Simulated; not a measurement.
# Cr7Br, PBE: a self-consistent calculation at fixed positions

Program: an electronic-structure code (development build), plane waves with its own PAW datasets. The cell is a crystal's, with a point defect. It was generated, and needn't be a real material.

## Input

Lengths are in Å, energies in eV and positions fractional. Keys for the starting density, mixing and convergence are left out.

```yaml
crystal:
  lattice:
    - [-2.040628, 4.075179, 2.030536]
    - [4.122617, -0.005205, 4.112843]
    - [4.115048, 4.090892, 0.002364]
  atoms:
    - { symbol: Cr, position: [0.030757, 0.982622, 0.001531] }
    - { symbol: Cr, position: [0.017337, 0.023447, 0.478671] }
    - { symbol: Cr, position: [0.952663, 0.455488, 0.066819] }
    - { symbol: Cr, position: [0.971217, 0.45664, 0.54743] }
    - { symbol: Br, position: [0.518666, 0.760496, 0.98412] }
    - { symbol: Cr, position: [0.507648, 0.75061, 0.496253] }
    - { symbol: Cr, position: [0.482752, 0.252491, 0.00295] }
    - { symbol: Cr, position: [0.497556, 0.282041, 0.492698] }
kpoints:
  mp_grid: { grid: [4, 4, 4], shift: [0.5, 0.0, 0.5] }
magnetization:
  spin_polarized: false
scf:
  occupations: { method: fermi_dirac }
  lower_state_search: "off"
hamiltonian:
  pseudopotentials: { kind: paw }
  xc: pbe
basis:
  ecutwfc: 420
```

## Result

- Free energy: -26416.9173 eV per cell, -3302.1147 eV per atom (its zero depends on the PAW datasets)
- Energy extrapolated to zero smearing: -26416.5943 eV per cell
- Valence electrons: 105
- k-points at the start of the run: 32
- Spin: not polarised

Electrons near each atom are the smooth valence density's integral over a sphere (radii in Å: Cr 1.40, Br 1.40). The spheres may overlap, only waves up to 11 Å⁻¹ are summed, and the values aren't ionic charges.

| Atom | Electrons |
|---|---|
| Cr 1 | 13.03 |
| Cr 2 | 13.10 |
| Cr 3 | 13.12 |
| Cr 4 | 13.08 |
| Br 5 | 6.06 |
| Cr 6 | 12.97 |
| Cr 7 | 13.08 |
| Cr 8 | 13.15 |

Long-wave Fourier components of the smooth valence density, as its integral over the cell times exp(-iG·r), in electrons:

| h k l | d, Å | Re | Im |
|---|---|---|---|
| 0 1 1 | 4.962 | 1.58 | -4.47 |
| 0 1 0 | 4.958 | -1.50 | -13.8 |
| 0 0 1 | 4.734 | -7.44 | -3.60 |
| 1 0 0 | 4.706 | 6.15 | 1.68 |
| 1 0 1 | 4.084 | 6.71 | -3.13 |
| 1 -1 0 | 3.761 | 3.86 | -8.52 |
| 1 1 1 | 3.751 | -2.28 | 7.23 |
| 1 -1 -1 | 3.155 | -0.15 | -10.6 |
| 1 1 0 | 3.147 | 2.09 | -6.41 |
| 0 2 1 | 2.912 | 6.04 | -0.11 |
| 1 0 -1 | 2.892 | 5.49 | 0.84 |
| 0 1 2 | 2.776 | -0.42 | 3.09 |
| 0 1 -1 | 2.774 | 3.37 | -4.08 |
| 1 -1 1 | 2.772 | -1.94 | -10.7 |

This state isn't known to be the ground state.
